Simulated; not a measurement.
# SeS7Mg2Sc4, PBE: a self-consistent calculation at fixed positions

Program: an electronic-structure code (development build), plane waves with its own PAW datasets. The cell is a crystal's, with a point defect. It was generated, and needn't be a real material.

## Input

Lengths are in Å, energies in eV and positions fractional. Keys for the starting density, mixing and convergence are left out.

```yaml
crystal:
  lattice:
    - [0.012797, 5.533613, 5.520286]
    - [5.523089, 0.003567, 5.529515]
    - [5.528634, 5.548387, -0.001977]
  atoms:
    - { symbol: Se, position: [0.41122, 0.376655, 0.37291] }
    - { symbol: S, position: [0.416166, 0.887476, 0.83297] }
    - { symbol: S, position: [0.372682, 0.386673, 0.839338] }
    - { symbol: S, position: [0.88645, 0.447886, 0.865945] }
    - { symbol: S, position: [0.88556, 0.361122, 0.37562] }
    - { symbol: S, position: [0.820113, 0.901381, 0.857068] }
    - { symbol: S, position: [0.426601, 0.869458, 0.356619] }
    - { symbol: S, position: [0.815691, 0.890322, 0.406384] }
    - { symbol: Mg, position: [0.015954, 0.992218, 0.974555] }
    - { symbol: Mg, position: [0.221004, 0.259721, 0.272914] }
    - { symbol: Sc, position: [0.663443, 0.620751, 0.589024] }
    - { symbol: Sc, position: [0.115981, 0.610828, 0.618117] }
    - { symbol: Sc, position: [0.61835, 0.626298, 0.162143] }
    - { symbol: Sc, position: [0.666103, 0.136195, 0.602578] }
kpoints:
  mp_grid: { grid: [3, 3, 3], shift: [0.5, 0.0, 0.5] }
magnetization:
  spin_polarized: false
scf:
  occupations: { method: fermi_dirac }
hamiltonian:
  pseudopotentials: { kind: paw }
  xc: pbe
total_charge: 2
basis:
  ecutwfc: 420
```

## Result

- Free energy: -24205.1982 eV per cell, -1728.9427 eV per atom (its zero depends on the PAW datasets)
- Energy extrapolated to zero smearing: -24205.0433 eV per cell
- Valence electrons: 120
- k-points at the start of the run: 14
- Spin: not polarised

Electrons near each atom are the smooth valence density's integral over a sphere (radii in Å: Se 1.40, S 1.32, Mg 1.40, Sc 1.40). The spheres may overlap, only waves up to 11 Å⁻¹ are summed, and the values aren't ionic charges.

| Atom | Electrons |
|---|---|
| Se 1 | 15.09 |
| S 2 | 5.12 |
| S 3 | 5.14 |
| S 4 | 5.35 |
| S 5 | 5.48 |
| S 6 | 5.31 |
| S 7 | 5.26 |
| S 8 | 5.30 |
| Mg 9 | 8.61 |
| Mg 10 | 9.05 |
| Sc 11 | 9.39 |
| Sc 12 | 9.53 |
| Sc 13 | 9.46 |
| Sc 14 | 9.66 |

Long-wave Fourier components of the smooth valence density, as its integral over the cell times exp(-iG·r), in electrons:

| h k l | d, Å | Re | Im |
|---|---|---|---|
| 0 0 1 | 6.392 | -19.2 | -2.78 |
| 1 1 1 | 6.389 | -3.91 | -12.9 |
| 0 1 0 | 6.383 | -12.9 | -2.33 |
| 1 0 0 | 6.369 | -12.0 | 6.22 |
| 1 0 1 | 5.539 | 3.23 | 8.68 |
| 1 1 0 | 5.526 | -3.86 | 8.04 |
| 0 1 1 | 5.519 | 1.96 | 13.6 |
| 1 1 2 | 3.916 | 7.55 | 2.74 |
| 0 1 -1 | 3.916 | 24.8 | -0.86 |
| 2 1 1 | 3.908 | 6.88 | -0.06 |
| 1 2 1 | 3.908 | 8.14 | 9.00 |
| 1 -1 0 | 3.903 | 23.2 | 3.15 |
| 1 0 -1 | 3.902 | 22.9 | -11.5 |
| 1 0 2 | 3.343 | 23.0 | 9.35 |

This state isn't known to be the ground state.
